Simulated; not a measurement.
# Cu2Ni4, r2SCAN: a self-consistent calculation at fixed positions

Program: an electronic-structure code (development build), plane waves with its own PAW datasets. The cell is a known structure type with other elements put in, then strained and with its atoms displaced. It was generated, and needn't be a real material.

## Input

Lengths are in Å, energies in eV and positions fractional. Keys for the starting density, mixing and convergence are left out.

```yaml
crystal:
  lattice:
    - [-0.043959, 3.273705, 3.313913]
    - [3.194298, 0.022381, 3.247573]
    - [3.210248, 3.223315, 0.006431]
  atoms:
    - { symbol: Cu, position: [0.087519, 0.995581, 0.959138] }
    - { symbol: Cu, position: [0.250981, 0.242472, 0.231555] }
    - { symbol: Ni, position: [0.700962, 0.562042, 0.603063] }
    - { symbol: Ni, position: [0.132981, 0.607446, 0.596047] }
    - { symbol: Ni, position: [0.586451, 0.649017, 0.141372] }
    - { symbol: Ni, position: [0.606544, 0.160112, 0.621371] }
kpoints:
  mp_grid: { grid: [5, 5, 5], shift: [0.5, 0.5, 0.5] }
magnetization:
  spin_polarized: false
scf:
  occupations: { method: fermi_dirac }
  lower_state_search: "off"
hamiltonian:
  pseudopotentials: { kind: paw }
  xc: r2scan
basis:
  ecutwfc: 500
```

## Result

- Free energy: -36641.0137 eV per cell, -6106.8356 eV per atom (its zero depends on the PAW datasets)
- Energy extrapolated to zero smearing: -36640.9049 eV per cell
- Valence electrons: 110
- k-points at the start of the run: 63
- Spin: not polarised

Electrons near each atom are the smooth valence density's integral over a sphere (radii in Å: Cu 1.40, Ni 1.38). The spheres may overlap, only waves up to 11 Å⁻¹ are summed, and the values aren't ionic charges.

| Atom | Electrons |
|---|---|
| Cu 1 | 18.56 |
| Cu 2 | 18.61 |
| Ni 3 | 18.31 |
| Ni 4 | 18.35 |
| Ni 5 | 18.19 |
| Ni 6 | 18.35 |

Long-wave Fourier components of the smooth valence density, as its integral over the cell times exp(-iG·r), in electrons:

| h k l | d, Å | Re | Im |
|---|---|---|---|
| 1 0 0 | 3.810 | -5.60 | -4.11 |
| 1 1 1 | 3.742 | -6.97 | -10.2 |
| 0 0 1 | 3.732 | -8.35 | 4.43 |
| 0 1 0 | 3.708 | -9.65 | -1.04 |
| 1 1 0 | 3.276 | -1.24 | -8.20 |
| 1 0 1 | 3.237 | -7.11 | -5.34 |
| 0 1 1 | 3.224 | 17.2 | 3.61 |
| 2 1 1 | 2.329 | 22.1 | -1.68 |
| 1 0 -1 | 2.319 | 20.1 | -17.6 |
| 1 -1 0 | 2.294 | 18.8 | -14.0 |
| 0 1 -1 | 2.277 | 24.6 | 1.78 |
| 1 2 1 | 2.277 | 25.2 | 0.13 |
| 1 1 2 | 2.275 | 23.7 | 6.43 |
| 2 1 0 | 1.995 | 19.7 | 13.1 |

This state isn't known to be the ground state.
